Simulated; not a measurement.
# HgF2, a composed functional: a self-consistent calculation at fixed positions

Program: an electronic-structure code (development build), plane waves with its own PAW datasets. The cell is strained, with displaced atoms. It was generated, and needn't be a real material.

## Input

Lengths are in Å, energies in eV and positions fractional. Keys for the starting density, mixing and convergence are left out.

```yaml
crystal:
  lattice:
    - [0.039161, 2.850791, 2.816059]
    - [2.799429, 0.061798, 2.793423]
    - [2.832367, 2.861091, 0.028861]
  atoms:
    - { symbol: Hg, position: [0.994659, 0.037969, 0.984054] }
    - { symbol: F, position: [0.227118, 0.264687, 0.293897] }
    - { symbol: F, position: [0.783793, 0.684643, 0.751041] }
kpoints:
  mp_grid: { grid: [6, 6, 6], shift: [0.5, 0.0, 0.5] }
magnetization:
  spin_polarized: false
scf:
  occupations: { method: fermi_dirac }
  lower_state_search: "off"
hamiltonian:
  pseudopotentials: { kind: paw }
  xc: { exchange: rpw86, correlation: pbe }
basis:
  ecutwfc: 420
```

## Result

- Free energy: -15523.4794 eV per cell, -5174.4931 eV per atom (its zero depends on the PAW datasets)
- Energy extrapolated to zero smearing: -15523.4791 eV per cell
- Valence electrons: 34
- k-points at the start of the run: 108
- Spin: not polarised

Electrons near each atom are the smooth valence density's integral over a sphere (radii in Å: Hg 1.40, F 0.96). The spheres may overlap, only waves up to 11 Å⁻¹ are summed, and the values aren't ionic charges.

| Atom | Electrons |
|---|---|
| Hg 1 | 18.36 |
| F 2 | 6.65 |
| F 3 | 6.68 |

Long-wave Fourier components of the smooth valence density, as its integral over the cell times exp(-iG·r), in electrons:

| h k l | d, Å | Re | Im |
|---|---|---|---|
| 1 1 1 | 3.287 | 15.6 | -1.42 |
| 0 0 1 | 3.243 | 11.6 | 1.51 |
| 1 0 0 | 3.227 | 15.2 | 0.36 |
| 0 1 0 | 3.192 | 9.96 | -3.52 |
| 1 0 1 | 2.824 | 1.32 | 3.42 |
| 0 1 1 | 2.796 | 1.86 | -1.79 |
| 1 1 0 | 2.790 | 1.07 | -3.68 |
| 1 1 2 | 2.013 | 15.4 | -1.22 |
| 2 1 1 | 2.003 | 15.7 | -0.96 |
| 1 2 1 | 1.977 | 14.3 | -1.61 |
| 1 0 -1 | 1.973 | 15.1 | 0.28 |
| 0 1 -1 | 1.967 | 14.7 | -0.28 |
| 1 -1 0 | 1.962 | 14.3 | 0.70 |
| 2 1 2 | 1.721 | 4.94 | 0.36 |

This state isn't known to be the ground state.
